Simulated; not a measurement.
# O2Mg2Bi2, Hartree-Fock: a self-consistent calculation at fixed positions

Program: an electronic-structure code (development build), plane waves with its own PAW datasets. The cell is a known structure type with other elements put in, then strained and with its atoms displaced. It was generated, and needn't be a real material.

## Input

Lengths are in Å, energies in eV and positions fractional. Keys for the starting density, mixing and convergence are left out.

```yaml
crystal:
  lattice:
    - [3.53576, -0.018718, 0.091386]
    - [-0.018718, 3.521276, -0.005728]
    - [0.188502, -0.011814, 7.693964]
  atoms:
    - { symbol: O, position: [0.988355, 0.011579, 0.996615] }
    - { symbol: O, position: [0.503955, 0.509859, 0.0061] }
    - { symbol: Mg, position: [0.994879, 0.495495, 0.655789] }
    - { symbol: Mg, position: [0.505974, 0.001447, 0.345171] }
    - { symbol: Bi, position: [0.998303, 0.521399, 0.146463] }
    - { symbol: Bi, position: [0.493367, 0.993711, 0.842736] }
kpoints:
  mp_grid: { grid: [3, 3, 2], shift: [0, 0, 0] }
magnetization:
  spin_polarized: false
scf:
  occupations: { method: fermi_dirac, width: 0.0171 }
hamiltonian:
  pseudopotentials: { kind: paw }
  xc: hf
basis:
  ecutwfc: 420
```

## Result

The hybrid ran on the mesh above. Its free energy and density were then corrected to a 5×5×3 mesh, by adding the change that a PBE run showed between the two meshes.

- Free energy: -29455.3352 eV per cell, -4909.2225 eV per atom (its zero depends on the PAW datasets)
- Valence electrons: 62
- k-points at the start of the run: 10
- Spin: not polarised

Electrons near each atom are the smooth valence density's integral over a sphere (radii in Å: O 0.95, Mg 1.40, Bi 1.40). The spheres may overlap, only waves up to 11 Å⁻¹ are summed, and the values aren't ionic charges.

| Atom | Electrons |
|---|---|
| O 1 | 6.08 |
| O 2 | 6.08 |
| Mg 3 | 9.04 |
| Mg 4 | 9.02 |
| Bi 5 | 13.19 |
| Bi 6 | 13.08 |

Long-wave Fourier components of the smooth valence density, as its integral over the cell times exp(-iG·r), in electrons:

| h k l | d, Å | Re | Im |
|---|---|---|---|
| 0 0 1 | 7.686 | 16.3 | 0.46 |
| 0 0 2 | 3.843 | -2.50 | -0.55 |
| 1 0 0 | 3.532 | -0.01 | 0.74 |
| 0 1 0 | 3.521 | 0.08 | 1.25 |
| 1 0 1 | 3.273 | 0.91 | -1.53 |
| 0 1 -1 | 3.205 | -1.19 | -0.92 |
| 0 1 1 | 3.198 | 0.30 | 2.78 |
| 1 0 -1 | 3.150 | 0.11 | 1.35 |
| 1 0 2 | 2.668 | 1.05 | -24.5 |
| 0 1 -2 | 2.600 | -1.31 | -25.5 |
| 0 1 2 | 2.593 | -0.22 | 24.8 |
| 0 0 3 | 2.562 | 8.45 | -1.66 |
| 1 0 -2 | 2.538 | 0.42 | 24.2 |
| 1 -1 0 | 2.507 | -17.4 | -0.04 |

This state isn't known to be the ground state.
